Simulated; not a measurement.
# O8Zn4Sr4, PBE: a self-consistent calculation at fixed positions

Program: an electronic-structure code (development build), plane waves with its own PAW datasets. The cell is strained, with displaced atoms. It was generated, and needn't be a real material.

## Input

Lengths are in Å, energies in eV and positions fractional. Keys for the starting density, mixing and convergence are left out.

```yaml
crystal:
  lattice:
    - [3.387918, 0.019387, -0.009051]
    - [0.033797, 5.610564, 0.062136]
    - [-0.03072, 0.120973, 10.989426]
  atoms:
    - { symbol: O, position: [0.257765, 0.245922, 0.47078] }
    - { symbol: O, position: [0.710834, 0.236358, 0.954181] }
    - { symbol: O, position: [0.70553, 0.753325, 0.55113] }
    - { symbol: O, position: [0.236237, 0.765056, 0.039195] }
    - { symbol: Zn, position: [0.299832, 0.808751, 0.624804] }
    - { symbol: Zn, position: [0.750193, 0.710714, 0.127784] }
    - { symbol: Zn, position: [0.815487, 0.210951, 0.369862] }
    - { symbol: Zn, position: [0.208982, 0.266633, 0.866073] }
    - { symbol: O, position: [0.236988, 0.043032, 0.733717] }
    - { symbol: O, position: [0.711242, 0.440629, 0.239583] }
    - { symbol: O, position: [0.711751, 0.932964, 0.252886] }
    - { symbol: O, position: [0.246634, 0.526613, 0.751575] }
    - { symbol: Sr, position: [0.24558, 0.184588, 0.126102] }
    - { symbol: Sr, position: [0.760902, 0.304843, 0.630217] }
    - { symbol: Sr, position: [0.738164, 0.811162, 0.867992] }
    - { symbol: Sr, position: [0.254462, 0.687584, 0.369732] }
kpoints:
  mp_grid: { grid: [5, 3, 2], shift: [0.5, 0.5, 0.0] }
magnetization:
  spin_polarized: false
scf:
  occupations: { method: fermi_dirac }
  lower_state_search: "off"
hamiltonian:
  pseudopotentials: { kind: paw }
  xc: pbe
basis:
  ecutwfc: 420
```

## Result

- Free energy: -32003.5318 eV per cell, -2000.2207 eV per atom (its zero depends on the PAW datasets)
- Energy extrapolated to zero smearing: -32003.5318 eV per cell
- Valence electrons: 136
- k-points at the start of the run: 16
- Spin: not polarised

Electrons near each atom are the smooth valence density's integral over a sphere (radii in Å: O 0.95, Zn 1.40, Sr 1.40). The spheres may overlap, only waves up to 11 Å⁻¹ are summed, and the values aren't ionic charges.

| Atom | Electrons |
|---|---|
| O 1 | 5.66 |
| O 2 | 5.67 |
| O 3 | 5.80 |
| O 4 | 5.67 |
| Zn 5 | 12.86 |
| Zn 6 | 12.16 |
| Zn 7 | 11.86 |
| Zn 8 | 12.16 |
| O 9 | 5.79 |
| O 10 | 5.72 |
| O 11 | 5.73 |
| O 12 | 5.71 |
| Sr 13 | 8.18 |
| Sr 14 | 8.23 |
| Sr 15 | 8.17 |
| Sr 16 | 8.17 |

Long-wave Fourier components of the smooth valence density, as the integral over the cell of the density times exp(-iG·r), in electrons:

| h k l | d, Å | Re | Im |
|---|---|---|---|
| 0 0 1 | 10.987 | -0.55 | 1.33 |
| 0 1 0 | 5.609 | 4.12 | -1.05 |
| 0 0 2 | 5.494 | -6.93 | -2.69 |
| 0 1 1 | 5.041 | 2.23 | 2.21 |
| 0 1 -1 | 4.952 | -1.59 | -1.53 |
| 0 1 2 | 3.969 | 24.9 | 0.17 |
| 0 1 -2 | 3.882 | -22.0 | 1.26 |
| 0 0 3 | 3.662 | -0.08 | 1.47 |
| 1 0 0 | 3.388 | -1.14 | -0.62 |
| 1 0 -1 | 3.243 | -22.1 | 2.33 |
| 1 0 1 | 3.232 | 24.9 | 0.65 |
| 0 1 3 | 3.098 | 2.67 | 3.25 |
| 0 1 -3 | 3.036 | 4.23 | -0.72 |
| 1 1 0 | 2.915 | -2.11 | -10.3 |

This state isn't known to be the ground state.
